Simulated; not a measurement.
# NClSr2, BLYP: a self-consistent calculation at fixed positions

Program: an electronic-structure code (development build), plane waves with its own PAW datasets. The cell matches entry 1528370 of the Crystallography Open Database, at 1.048 times its volume per atom.

## Input

Lengths are in Å, energies in eV and positions fractional. Keys for the starting density, mixing and convergence are left out.

```yaml
crystal:
  lattice:
    - [1.9749, 3.420621, 0.0]
    - [-1.9749, 3.420621, 0.0]
    - [0.0, -2.280414, 7.075532]
  atoms:
    - { symbol: "N", position: [0.5, 0.5, 0.5] }
    - { symbol: Cl, position: [0.0, 0.0, 0.0] }
    - { symbol: Sr, position: [0.2308, 0.2308, 0.6924] }
    - { symbol: Sr, position: [0.7692, 0.7692, 0.3076] }
kpoints:
  mp_grid: { grid: [5, 5, 3], shift: [0.0, 0.0, 0.5] }
magnetization:
  spin_polarized: false
scf:
  occupations: { method: fermi_dirac }
  lower_state_search: "off"
hamiltonian:
  pseudopotentials: { kind: paw }
  xc: blyp
basis:
  ecutwfc: 420
```

## Result

- Free energy: -8589.4054 eV per cell, -2147.3513 eV per atom (its zero depends on the PAW datasets)
- Energy extrapolated to zero smearing: -8589.4054 eV per cell
- Valence electrons: 32
- k-points at the start of the run: 24
- Spin: not polarised

Electrons near each atom are the smooth valence density's integral over a sphere (radii in Å: N 1.02, Cl 1.28, Sr 1.40). The spheres may overlap, only waves up to 11 Å⁻¹ are summed, and the values aren't ionic charges.

| Atom | Electrons |
|---|---|
| N 1 | 4.68 |
| Cl 2 | 6.26 |
| Sr 3 | 8.10 |
| Sr 4 | 8.10 |

Long-wave Fourier components of the smooth valence density, as its integral over the cell times exp(-iG·r), in electrons:

| h k l | d, Å | Re | Im |
|---|---|---|---|
| 0 0 1 | 7.075 | -4.71 | 0.00 |
| 0 0 2 | 3.538 | 0.13 | 0.00 |
| 1 0 0 | 3.377 | 1.41 | 0.00 |
| 0 1 0 | 3.377 | 1.41 | 0.00 |
| 1 1 -1 | 3.377 | 1.41 | 0.00 |
| 1 0 -1 | 3.256 | -2.13 | 0.00 |
| 0 1 -1 | 3.256 | -2.13 | 0.00 |
| 1 1 0 | 3.256 | -2.13 | 0.00 |
| 1 0 1 | 2.875 | 14.7 | 0.00 |
| 0 1 1 | 2.875 | 14.7 | 0.00 |
| 1 1 -2 | 2.875 | 14.7 | 0.00 |
| 1 0 -2 | 2.664 | 4.33 | 0.00 |
| 0 1 -2 | 2.664 | 4.33 | 0.00 |
| 1 1 1 | 2.664 | 4.33 | 0.00 |

This state isn't known to be the ground state.
